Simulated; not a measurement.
# HoRu2Si2, LDA: a self-consistent calculation at fixed positions

Program: an electronic-structure code (development build), plane waves with its own PAW datasets. The cell is a crystal's, with a point defect. It was generated, and needn't be a real material.

## Input

Lengths are in Å, energies in eV and positions fractional. Keys for the starting density, mixing and convergence are left out.

```yaml
crystal:
  lattice:
    - [-0.074706, 4.123815, -0.054497]
    - [4.175699, -0.074706, 0.010531]
    - [2.038417, 2.087062, -5.052215]
  atoms:
    - { symbol: Ho, position: [0.755559, 0.261698, 0.510994] }
    - { symbol: Ru, position: [0.257274, 0.748677, 0.50567] }
    - { symbol: Si, position: [0.374317, 0.384547, 0.248543] }
    - { symbol: Si, position: [0.641644, 0.645814, 0.751303] }
    - { symbol: Ru, position: [0.012007, 0.996757, 0.994114] }
kpoints:
  mp_grid: { grid: [5, 5, 4], shift: [0.0, 0.0, 0.0] }
magnetization:
  spin_polarized: false
scf:
  occupations: { method: tetrahedron }
  lower_state_search: "off"
hamiltonian:
  pseudopotentials: { kind: paw }
  xc: lda
basis:
  ecutwfc: 420
```

## Result

- Free energy: -23827.8029 eV per cell, -4765.5606 eV per atom (its zero depends on the PAW datasets)
- Valence electrons: 61
- k-points at the start of the run: 51
- Spin: not polarised

Electrons near each atom are the smooth valence density's integral over a sphere (radii in Å: Ho 1.40, Ru 1.40, Si 1.40). The spheres may overlap, only waves up to 11 Å⁻¹ are summed, and the values aren't ionic charges.

| Atom | Electrons |
|---|---|
| Ho 1 | 19.64 |
| Ru 2 | 15.35 |
| Si 3 | 3.67 |
| Si 4 | 3.79 |
| Ru 5 | 14.62 |

Long-wave Fourier components of the smooth valence density, as its integral over the cell times exp(-iG·r), in electrons:

| h k l | d, Å | Re | Im |
|---|---|---|---|
| 0 0 1 | 5.029 | -17.6 | 2.19 |
| 0 1 0 | 3.861 | 7.88 | -3.60 |
| 0 1 1 | 3.849 | 10.8 | 4.91 |
| 1 0 1 | 3.848 | 8.14 | -4.39 |
| 1 0 0 | 3.780 | 9.14 | 3.36 |
| 1 -1 0 | 2.986 | -11.5 | -0.81 |
| 1 1 1 | 2.881 | -11.1 | 2.58 |
| 1 0 2 | 2.634 | 10.5 | 3.72 |
| 0 1 -1 | 2.619 | 9.83 | 3.65 |
| 0 1 2 | 2.608 | 7.20 | -2.93 |
| 1 -1 1 | 2.592 | 28.6 | -1.61 |
| 1 0 -1 | 2.569 | 9.58 | -4.84 |
| 1 -1 -1 | 2.544 | 27.8 | 0.04 |
| 1 1 2 | 2.516 | 27.4 | -3.59 |

This state isn't known to be the ground state.
